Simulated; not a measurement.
# Ag, r2SCAN: a self-consistent calculation at fixed positions

Program: an electronic-structure code (development build), plane waves with its own PAW datasets. The cell is a known structure type with other elements put in, then strained and with its atoms displaced. It was generated, and needn't be a real material.

## Input

Lengths are in Å, energies in eV and positions fractional. Keys for the starting density, mixing and convergence are left out.

```yaml
crystal:
  lattice:
    - [-0.031236, 2.131251, 2.211901]
    - [2.149648, -0.01379, 2.194455]
    - [2.116087, 2.080243, 0.019771]
  atoms:
    - { symbol: Ag, position: [0.981526, 0.007353, 0.975448] }
kpoints:
  mp_grid: { grid: [7, 7, 7], shift: [0.5, 0.0, 0.5] }
magnetization:
  spin_polarized: false
scf:
  occupations: { method: fermi_dirac, width: 0.0673 }
  lower_state_search: "off"
hamiltonian:
  pseudopotentials: { kind: paw }
  xc: r2scan
basis:
  ecutwfc: 500
```

## Result

- Free energy: -7603.8335 eV per cell, -7603.8335 eV per atom (its zero depends on the PAW datasets)
- Energy extrapolated to zero smearing: -7603.8302 eV per cell
- Valence electrons: 19
- k-points at the start of the run: 172
- Spin: not polarised

Electrons near each atom are the smooth valence density's integral over a sphere (radii in Å: Ag 1.40). The spheres may overlap, only waves up to 11 Å⁻¹ are summed, and the values aren't ionic charges.

| Atom | Electrons |
|---|---|
| Ag 1 | 17.96 |

Long-wave Fourier components of the smooth valence density, as its integral over the cell times exp(-iG·r), in electrons:

| h k l | d, Å | Re | Im |
|---|---|---|---|
| 1 0 0 | 2.522 | 10.9 | 1.27 |
| 0 1 0 | 2.495 | 10.8 | -0.50 |
| 1 1 1 | 2.473 | 10.5 | 2.38 |
| 0 0 1 | 2.442 | 10.5 | 1.63 |
| 1 1 0 | 2.193 | 9.42 | 0.66 |
| 0 1 1 | 2.148 | 9.16 | 0.99 |
| 1 0 1 | 2.112 | 8.69 | 2.41 |
| 1 2 1 | 1.536 | 5.25 | 0.94 |
| 2 1 1 | 1.534 | 5.02 | 1.78 |
| 1 0 -1 | 1.533 | 5.32 | -0.20 |
| 1 -1 0 | 1.529 | 5.22 | 0.85 |
| 0 1 -1 | 1.508 | 5.02 | -1.02 |
| 1 1 2 | 1.483 | 4.59 | 1.82 |
| 2 1 0 | 1.325 | 3.62 | 0.68 |

This state isn't known to be the ground state.
